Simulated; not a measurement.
# Cd2W2Sc8, PBE: a self-consistent calculation at fixed positions

Program: an electronic-structure code (development build), plane waves with its own PAW datasets. The cell is disordered. It was generated, and needn't be a real material.

## Input

Lengths are in Å, energies in eV and positions fractional. Keys for the starting density, mixing and convergence are left out.

```yaml
crystal:
  lattice:
    - [6.222056, -0.490484, 0.12773]
    - [-0.206724, 7.819256, -0.887883]
    - [0.595259, 0.838423, 5.570989]
  atoms:
    - { symbol: Cd, position: [0.685362, 0.669449, 0.414597] }
    - { symbol: Cd, position: [0.133779, 0.11607, 0.815595] }
    - { symbol: W, position: [0.277573, 0.729733, 0.318003] }
    - { symbol: W, position: [0.713363, 0.148482, 0.739656] }
    - { symbol: Sc, position: [0.392228, 0.847238, 0.776736] }
    - { symbol: Sc, position: [0.830619, 0.453511, 0.98923] }
    - { symbol: Sc, position: [0.421814, 0.363583, 0.544714] }
    - { symbol: Sc, position: [0.811853, 0.82565, 0.961377] }
    - { symbol: Sc, position: [0.679084, 0.110922, 0.245847] }
    - { symbol: Sc, position: [0.335898, 0.42644, 0.052468] }
    - { symbol: Sc, position: [0.201945, 0.086526, 0.293518] }
    - { symbol: Sc, position: [0.977548, 0.427742, 0.464093] }
kpoints:
  mp_grid: { grid: [3, 3, 3], shift: [0.0, 0.5, 0.5] }
magnetization:
  spin_polarized: false
scf:
  occupations: { method: fermi_dirac }
  lower_state_search: "off"
hamiltonian:
  pseudopotentials: { kind: paw }
  xc: pbe
basis:
  ecutwfc: 420
```

## Result

- Free energy: -54359.3795 eV per cell, -4529.9483 eV per atom (its zero depends on the PAW datasets)
- Energy extrapolated to zero smearing: -54359.1313 eV per cell
- Valence electrons: 156
- k-points at the start of the run: 14
- Spin: not polarised

Electrons near each atom are the smooth valence density's integral over a sphere (radii in Å: Cd 1.40, W 1.40, Sc 1.40). The spheres may overlap, only waves up to 11 Å⁻¹ are summed, and the values aren't ionic charges.

| Atom | Electrons |
|---|---|
| Cd 1 | 18.94 |
| Cd 2 | 19.02 |
| W 3 | 12.16 |
| W 4 | 12.35 |
| Sc 5 | 9.50 |
| Sc 6 | 9.57 |
| Sc 7 | 9.69 |
| Sc 8 | 9.52 |
| Sc 9 | 9.61 |
| Sc 10 | 9.60 |
| Sc 11 | 9.59 |
| Sc 12 | 9.67 |

Long-wave Fourier components of the smooth valence density, as its integral over the cell times exp(-iG·r), in electrons:

| h k l | d, Å | Re | Im |
|---|---|---|---|
| 0 1 0 | 7.819 | 3.31 | -7.50 |
| 1 0 0 | 6.164 | -4.19 | 2.32 |
| 0 0 1 | 5.623 | -5.49 | -0.49 |
| 1 -1 0 | 5.125 | 13.2 | 3.27 |
| 0 1 1 | 4.668 | 29.8 | 9.92 |
| 1 1 0 | 4.599 | -3.90 | -20.6 |
| 0 1 -1 | 4.469 | -4.74 | -24.8 |
| 1 0 1 | 4.421 | 12.4 | 3.64 |
| 1 0 -1 | 3.930 | 8.65 | -8.54 |
| 1 -1 1 | 3.922 | 1.00 | 3.62 |
| 0 2 0 | 3.910 | -5.99 | -17.0 |
| 1 1 1 | 3.779 | 10.0 | 10.5 |
| 1 -1 -1 | 3.667 | 3.40 | -2.23 |
| 1 -2 0 | 3.481 | 3.36 | 1.64 |

This state isn't known to be the ground state.
